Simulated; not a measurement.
# O6B2CsNa4, a composed functional: a self-consistent calculation at fixed positions

Program: an electronic-structure code (development build), plane waves with its own PAW datasets. The cell is a crystal's, with a point defect. It was generated, and needn't be a real material.

## Input

Lengths are in Å, energies in eV and positions fractional. Keys for the starting density, mixing and convergence are left out.

```yaml
crystal:
  lattice:
    - [6.222028, 0.040516, -0.000479]
    - [0.037498, 5.7794, -0.012984]
    - [-0.000429, -0.012546, 5.498121]
  atoms:
    - { symbol: O, position: [0.261733, 0.932599, 0.646786] }
    - { symbol: O, position: [0.259621, 0.538609, 0.696987] }
    - { symbol: O, position: [0.766692, 0.00616, 0.355514] }
    - { symbol: O, position: [0.726605, 0.435129, 0.333236] }
    - { symbol: B, position: [0.257446, 0.759966, 0.797136] }
    - { symbol: B, position: [0.780501, 0.283495, 0.212201] }
    - { symbol: O, position: [0.248263, 0.744421, 0.011602] }
    - { symbol: O, position: [0.74753, 0.261053, 0.979441] }
    - { symbol: Cs, position: [0.247444, 0.233609, 0.150999] }
    - { symbol: Na, position: [0.45511, 0.750486, 0.325959] }
    - { symbol: Na, position: [0.022107, 0.728944, 0.330061] }
    - { symbol: Na, position: [0.97043, 0.240287, 0.659736] }
    - { symbol: Na, position: [0.532027, 0.218989, 0.646697] }
kpoints:
  mp_grid: { grid: [3, 3, 4], shift: [0.5, 0.0, 0.0] }
magnetization:
  spin_polarized: false
scf:
  occupations: { method: fermi_dirac }
  lower_state_search: "off"
hamiltonian:
  pseudopotentials: { kind: paw }
  xc:
    exchange: { pbe: { weight: 1.0, kappa: 0.512, mu: 0.1828 } }
    correlation: lda
basis:
  ecutwfc: 420
```

## Result

- Free energy: -15405.9888 eV per cell, -1185.0761 eV per atom (its zero depends on the PAW datasets)
- Energy extrapolated to zero smearing: -15405.8805 eV per cell
- Valence electrons: 87
- k-points at the start of the run: 19
- Spin: not polarised

Electrons near each atom are the smooth valence density's integral over a sphere (radii in Å: O 0.95, B 1.15, Cs 1.40, Na 1.40). The spheres may overlap, only waves up to 11 Å⁻¹ are summed, and the values aren't ionic charges.

| Atom | Electrons |
|---|---|
| O 1 | 5.92 |
| O 2 | 5.78 |
| O 3 | 5.55 |
| O 4 | 6.07 |
| B 5 | 6.68 |
| B 6 | 6.04 |
| O 7 | 6.06 |
| O 8 | 5.87 |
| Cs 9 | 6.74 |
| Na 10 | 8.43 |
| Na 11 | 8.41 |
| Na 12 | 8.37 |
| Na 13 | 8.39 |

Long-wave Fourier components of the smooth valence density, as its integral over the cell times exp(-iG·r), in electrons:

| h k l | d, Å | Re | Im |
|---|---|---|---|
| 1 0 0 | 6.222 | -0.36 | -6.97 |
| 0 1 0 | 5.779 | 0.96 | -4.94 |
| 0 0 1 | 5.498 | -12.2 | -5.20 |
| 1 1 0 | 4.262 | 20.3 | -0.18 |
| 1 -1 0 | 4.207 | -21.7 | 0.39 |
| 1 0 -1 | 4.120 | -10.6 | -3.44 |
| 1 0 1 | 4.120 | 11.9 | -4.66 |
| 0 1 -1 | 3.992 | -17.2 | -3.05 |
| 0 1 1 | 3.974 | 11.1 | -0.34 |
| 1 1 -1 | 3.374 | 4.21 | -3.93 |
| 1 1 1 | 3.363 | 2.36 | 1.99 |
| 1 -1 1 | 3.346 | -4.56 | -4.30 |
| 1 -1 -1 | 3.336 | -0.11 | 4.80 |
| 2 0 0 | 3.111 | -8.74 | 2.66 |

This state isn't known to be the ground state.
